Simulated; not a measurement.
# GaRh, a composed functional: a self-consistent calculation at fixed positions

Program: an electronic-structure code (development build), plane waves with its own PAW datasets. The cell is a known structure type with other elements put in, at an estimated volume. It was generated, and needn't be a real material.

## Input

Lengths are in Å, energies in eV and positions fractional. Keys for the starting density, mixing and convergence are left out.

```yaml
crystal:
  lattice:
    - [3.0255049, 0.0, 0.0]
    - [0.0, 3.0255049, 0.0]
    - [0.0, 0.0, 3.0255049]
  atoms:
    - { symbol: Ga, position: [0.0, 0.0, 0.0] }
    - { symbol: Rh, position: [0.5, 0.5, 0.5] }
kpoints:
  mp_grid: { grid: [6, 6, 6], shift: [0.0, 0.0, 0.0] }
magnetization:
  spin_polarized: false
scf:
  occupations: { method: gaussian, width: 0.2437 }
  lower_state_search: "off"
hamiltonian:
  pseudopotentials: { kind: paw }
  xc: { exchange: { slater: 0.15, rpbe: 0.85 }, correlation: lda }
basis:
  ecutwfc: 420
```

## Result

- Free energy: -10239.9287 eV per cell, -5119.9644 eV per atom (its zero depends on the PAW datasets)
- Energy extrapolated to zero smearing: -10239.9174 eV per cell
- Valence electrons: 30
- k-points at the start of the run: 20
- Spin: not polarised

Electrons near each atom are the smooth valence density's integral over a sphere (radii in Å: Ga 1.40, Rh 1.40). The spheres may overlap, only waves up to 11 Å⁻¹ are summed, and the values aren't ionic charges.

| Atom | Electrons |
|---|---|
| Ga 1 | 12.34 |
| Rh 2 | 16.54 |

Long-wave Fourier components of the smooth valence density, as its integral over the cell times exp(-iG·r), in electrons:

| h k l | d, Å | Re | Im |
|---|---|---|---|
| 0 0 1 | 3.026 | -1.73 | 0.00 |
| 0 1 0 | 3.026 | -1.73 | 0.00 |
| 1 0 0 | 3.026 | -1.73 | 0.00 |
| 0 1 1 | 2.139 | 14.7 | 0.00 |
| 0 1 -1 | 2.139 | 14.7 | 0.00 |
| 1 0 1 | 2.139 | 14.7 | 0.00 |
| 1 0 -1 | 2.139 | 14.7 | 0.00 |
| 1 1 0 | 2.139 | 14.7 | 0.00 |
| 1 -1 0 | 2.139 | 14.7 | 0.00 |
| 1 1 1 | 1.747 | 0.91 | 0.00 |
| 1 1 -1 | 1.747 | 0.91 | 0.00 |
| 1 -1 1 | 1.747 | 0.91 | 0.00 |
| 1 -1 -1 | 1.747 | 0.91 | 0.00 |
| 0 0 2 | 1.513 | 9.29 | 0.00 |

This state isn't known to be the ground state.
